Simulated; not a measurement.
# FeW, r2SCAN: a self-consistent calculation at fixed positions

Program: an electronic-structure code (development build), plane waves with its own PAW datasets. The system is an isolated atom, molecule or cluster in a periodic box.

## Input

Lengths are in Å, energies in eV and positions fractional. Keys for the starting density, mixing and convergence are left out.

```yaml
crystal:
  lattice:
    - [12.507114, 0.0, 0.0]
    - [0.0, 9.364674, 0.0]
    - [0.0, 0.0, 9.19156]
  atoms:
    - { symbol: Fe, position: [0.345821756, 0.487873902, 0.518536452], spin: 4.0 }
    - { symbol: W, position: [0.654178244, 0.512126098, 0.481463548], spin: 4.0 }
kpoints:
  mp_grid: { grid: [1, 1, 1], shift: [0.0, 0.0, 0.0] }
magnetization:
  spin_polarized: true
scf:
  occupations: { method: fermi_dirac }
hamiltonian:
  pseudopotentials: { kind: paw }
  xc: r2scan
basis:
  ecutwfc: 500
```

## Result

- Free energy: -14870.9137 eV per cell, -7435.4568 eV per atom (its zero depends on the PAW datasets)
- Energy extrapolated to zero smearing: -14870.9063 eV per cell
- Valence electrons: 30
- k-points at the start of the run: 1
- Spin: collinear
- Total spin moment of the cell: about 2.0 μB

Electrons near each atom are the smooth valence density's integral over a sphere (radii in Å: Fe 1.40, W 1.40). The spheres may overlap, only waves up to 11 Å⁻¹ are summed, and the values aren't ionic charges. The spin moments are the program's own, from other spheres that don't overlap.

| Atom | Electrons | Spin moment, μB |
|---|---|---|
| Fe 1 | 14.69 | -3.80 |
| W 2 | 12.05 | 4.93 |

Long-wave Fourier components of the smooth valence density, as its integral over the cell times exp(-iG·r), in electrons:

| h k l | d, Å | Re | Im |
|---|---|---|---|
| 1 0 0 | 12.507 | -16.5 | -1.88 |
| 0 1 0 | 9.365 | -28.1 | -0.18 |
| 0 0 1 | 9.192 | -27.9 | 0.27 |
| 1 1 0 | 7.496 | 13.8 | 2.19 |
| 1 -1 0 | 7.496 | 17.2 | 1.96 |
| 1 0 1 | 7.407 | 18.0 | 1.90 |
| 1 0 -1 | 7.407 | 12.8 | 2.25 |
| 0 1 1 | 6.560 | 26.5 | -0.10 |
| 0 1 -1 | 6.560 | 26.1 | 0.50 |
| 2 0 0 | 6.254 | -9.36 | 2.62 |
| 1 1 1 | 5.809 | -15.5 | -2.20 |
| 1 1 -1 | 5.809 | -10.4 | -2.53 |
| 1 -1 1 | 5.809 | -18.5 | -1.91 |
| 1 -1 -1 | 5.809 | -13.8 | -2.33 |

This state isn't known to be the ground state.
